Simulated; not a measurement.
# K2Au2S2, a composed functional: a self-consistent calculation at fixed positions

Program: an electronic-structure code (development build), plane waves with its own PAW datasets. The cell is a known structure type with other elements put in, at an estimated volume, with no exact symmetry. It was generated, and needn't be a real material.

## Input

Lengths are in Å, energies in eV and positions fractional. Keys for the starting density, mixing and convergence are left out.

```yaml
crystal:
  lattice:
    - [3.11871626, 3.93850151, -0.00169942]
    - [3.16713529, -3.97738453, -0.03037202]
    - [0.03317094, -0.02381371, -6.70880716]
  atoms:
    - { symbol: K, position: [0.369196, 0.652539, 0.756671] }
    - { symbol: K, position: [0.653425, 0.389657, 0.263148] }
    - { symbol: Au, position: [0.998267, 0.992369, 0.010886] }
    - { symbol: Au, position: [0.975943, 0.979206, 0.491405] }
    - { symbol: S, position: [0.79065, 0.223166, 0.747639] }
    - { symbol: S, position: [0.221788, 0.778701, 0.235194] }
kpoints:
  mp_grid: { grid: [4, 4, 3], shift: [0.0, 0.5, 0.0] }
magnetization:
  spin_polarized: false
scf:
  occupations: { method: fermi_dirac, width: 0.0372 }
  lower_state_search: "off"
hamiltonian:
  pseudopotentials: { kind: paw }
  xc: { exchange: { slater: 0.19, pbe: 0.81 }, correlation: pbe }
basis:
  ecutwfc: 420
```

## Result

- Free energy: -30996.6982 eV per cell, -5166.1164 eV per atom (its zero depends on the PAW datasets)
- Energy extrapolated to zero smearing: -30996.6982 eV per cell
- Valence electrons: 68
- k-points at the start of the run: 24
- Spin: not polarised

Electrons near each atom are the smooth valence density's integral over a sphere (radii in Å: K 1.40, Au 1.40, S 1.32). The spheres may overlap, only waves up to 11 Å⁻¹ are summed, and the values aren't ionic charges.

| Atom | Electrons |
|---|---|
| K 1 | 7.83 |
| K 2 | 7.84 |
| Au 3 | 17.88 |
| Au 4 | 17.80 |
| S 5 | 5.28 |
| S 6 | 5.37 |

Long-wave Fourier components of the smooth valence density, as the integral over the cell of the density times exp(-iG·r), in electrons:

| h k l | d, Å | Re | Im |
|---|---|---|---|
| 0 0 1 | 6.708 | 0.07 | -2.04 |
| 0 1 0 | 4.952 | 23.6 | 4.03 |
| 1 0 0 | 4.893 | 24.5 | 3.08 |
| 0 1 1 | 4.008 | -1.01 | -0.81 |
| 0 1 -1 | 3.961 | 1.81 | 0.36 |
| 1 0 1 | 3.960 | 2.67 | -5.15 |
| 1 -1 0 | 3.958 | 19.5 | -0.11 |
| 1 0 -1 | 3.947 | -2.08 | -0.88 |
| 1 -1 -1 | 3.419 | 13.1 | 2.03 |
| 1 -1 1 | 3.398 | -13.6 | -2.37 |
| 0 0 2 | 3.354 | 8.11 | 0.33 |
| 1 1 0 | 3.143 | 39.3 | 1.77 |
| 1 1 1 | 2.857 | 0.18 | -3.55 |
| 1 1 -1 | 2.835 | 0.61 | -1.13 |

This state isn't known to be the ground state.
